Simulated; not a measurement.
# EuF2, LDA: a self-consistent calculation at fixed positions

Program: an electronic-structure code (development build), plane waves with its own PAW datasets. The cell is a known structure type with other elements put in, at an estimated volume. It was generated, and needn't be a real material.

## Input

Lengths are in Å, energies in eV and positions fractional. Keys for the starting density, mixing and convergence are left out.

```yaml
crystal:
  lattice:
    - [0.0, 2.95922097, 2.95922097]
    - [2.95922097, 0.0, 2.95922097]
    - [2.95922097, 2.95922097, 0.0]
  atoms:
    - { symbol: Eu, position: [0.0, 0.0, 0.0], spin: 7.0 }
    - { symbol: F, position: [0.25, 0.25, 0.25] }
    - { symbol: F, position: [0.75, 0.75, 0.75] }
kpoints:
  mp_grid: { grid: [5, 5, 5], shift: [0.0, 0.0, 0.0] }
magnetization:
  spin_polarized: true
scf:
  occupations: { method: fermi_dirac }
hamiltonian:
  pseudopotentials: { kind: paw }
  xc: lda
basis:
  ecutwfc: 420
```

## Result

- Free energy: -10158.8865 eV per cell, -3386.2955 eV per atom (its zero depends on the PAW datasets)
- Energy extrapolated to zero smearing: -10158.8724 eV per cell
- Valence electrons: 31
- k-points at the start of the run: 10
- Spin: collinear
- Total spin moment of the cell: about 7.0 μB

Electrons near each atom are the smooth valence density's integral over a sphere (radii in Å: Eu 1.40, F 0.96). The spheres may overlap, only waves up to 11 Å⁻¹ are summed, and the values aren't ionic charges. The spin moments are the program's own, from other spheres that don't overlap.

| Atom | Electrons | Spin moment, μB |
|---|---|---|
| Eu 1 | 14.80 | 6.73 |
| F 2 | 6.67 | 0.00 |
| F 3 | 6.67 | 0.00 |

Long-wave Fourier components of the smooth valence density, as its integral over the cell times exp(-iG·r), in electrons:

| h k l | d, Å | Re | Im |
|---|---|---|---|
| 0 0 1 | 3.417 | 10.9 | 0.00 |
| 0 1 0 | 3.417 | 10.9 | 0.00 |
| 1 0 0 | 3.417 | 10.9 | 0.00 |
| 1 1 1 | 3.417 | 10.9 | 0.00 |
| 0 1 1 | 2.959 | -1.25 | 0.00 |
| 1 0 1 | 2.959 | -1.25 | 0.00 |
| 1 1 0 | 2.959 | -1.25 | 0.00 |
| 0 1 -1 | 2.092 | 14.9 | 0.00 |
| 1 0 -1 | 2.092 | 14.9 | 0.00 |
| 1 1 2 | 2.092 | 14.9 | 0.00 |
| 1 2 1 | 2.092 | 14.9 | 0.00 |
| 1 -1 0 | 2.092 | 14.9 | 0.00 |
| 2 1 1 | 2.092 | 14.9 | 0.00 |
| 0 1 2 | 1.784 | 4.96 | 0.00 |

This state isn't known to be the ground state.
